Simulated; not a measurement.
# Ti2Ge2Tb2, PBE: a self-consistent calculation at fixed positions

Program: an electronic-structure code (development build), plane waves with its own PAW datasets. The cell is strained, with displaced atoms. It was generated, and needn't be a real material.

## Input

Lengths are in Å, energies in eV and positions fractional. Keys for the starting density, mixing and convergence are left out.

```yaml
crystal:
  lattice:
    - [4.181936, -0.008954, -0.013314]
    - [-0.008954, 4.083943, 0.012491]
    - [-0.025167, 0.023612, 7.783944]
  atoms:
    - { symbol: Ti, position: [0.750326, 0.236787, 0.002672] }
    - { symbol: Ti, position: [0.256782, 0.73389, 0.994474] }
    - { symbol: Ge, position: [0.257833, 0.251822, 0.243173] }
    - { symbol: Ge, position: [0.749337, 0.734455, 0.745562] }
    - { symbol: Tb, position: [0.249305, 0.237013, 0.646036] }
    - { symbol: Tb, position: [0.743258, 0.769712, 0.355577] }
kpoints:
  mp_grid: { grid: [4, 5, 3], shift: [0.5, 0.0, 0.5] }
magnetization:
  spin_polarized: false
scf:
  occupations: { method: fermi_dirac }
  lower_state_search: "off"
hamiltonian:
  pseudopotentials: { kind: paw }
  xc: pbe
basis:
  ecutwfc: 420
```

## Result

- Free energy: -33470.3750 eV per cell, -5578.3958 eV per atom (its zero depends on the PAW datasets)
- Energy extrapolated to zero smearing: -33469.4965 eV per cell
- Valence electrons: 90
- k-points at the start of the run: 30
- Spin: not polarised

Electrons near each atom are the smooth valence density's integral over a sphere (radii in Å: Ti 1.40, Ge 1.40, Tb 1.40). The spheres may overlap, only waves up to 11 Å⁻¹ are summed, and the values aren't ionic charges.

| Atom | Electrons |
|---|---|
| Ti 1 | 10.73 |
| Ti 2 | 10.73 |
| Ge 3 | 13.10 |
| Ge 4 | 13.10 |
| Tb 5 | 16.87 |
| Tb 6 | 16.86 |

Long-wave Fourier components of the smooth valence density, as its integral over the cell times exp(-iG·r), in electrons:

| h k l | d, Å | Re | Im |
|---|---|---|---|
| 0 0 1 | 7.784 | 0.99 | 0.31 |
| 1 0 0 | 4.182 | -1.54 | 0.01 |
| 0 1 0 | 4.084 | 1.50 | -0.13 |
| 0 0 2 | 3.892 | -11.8 | -1.21 |
| 1 0 -1 | 3.694 | -0.05 | -1.83 |
| 1 0 1 | 3.674 | -0.07 | 0.12 |
| 0 1 1 | 3.625 | -2.77 | -2.25 |
| 0 1 -1 | 3.607 | -0.80 | 0.55 |
| 1 -1 0 | 2.928 | 27.7 | 1.36 |
| 1 1 0 | 2.916 | -27.7 | 0.54 |
| 1 0 -2 | 2.858 | 21.4 | 0.71 |
| 1 0 2 | 2.840 | -20.7 | -0.27 |
| 0 1 2 | 2.826 | -21.9 | 0.70 |
| 0 1 -2 | 2.809 | 22.4 | -0.24 |

This state isn't known to be the ground state.
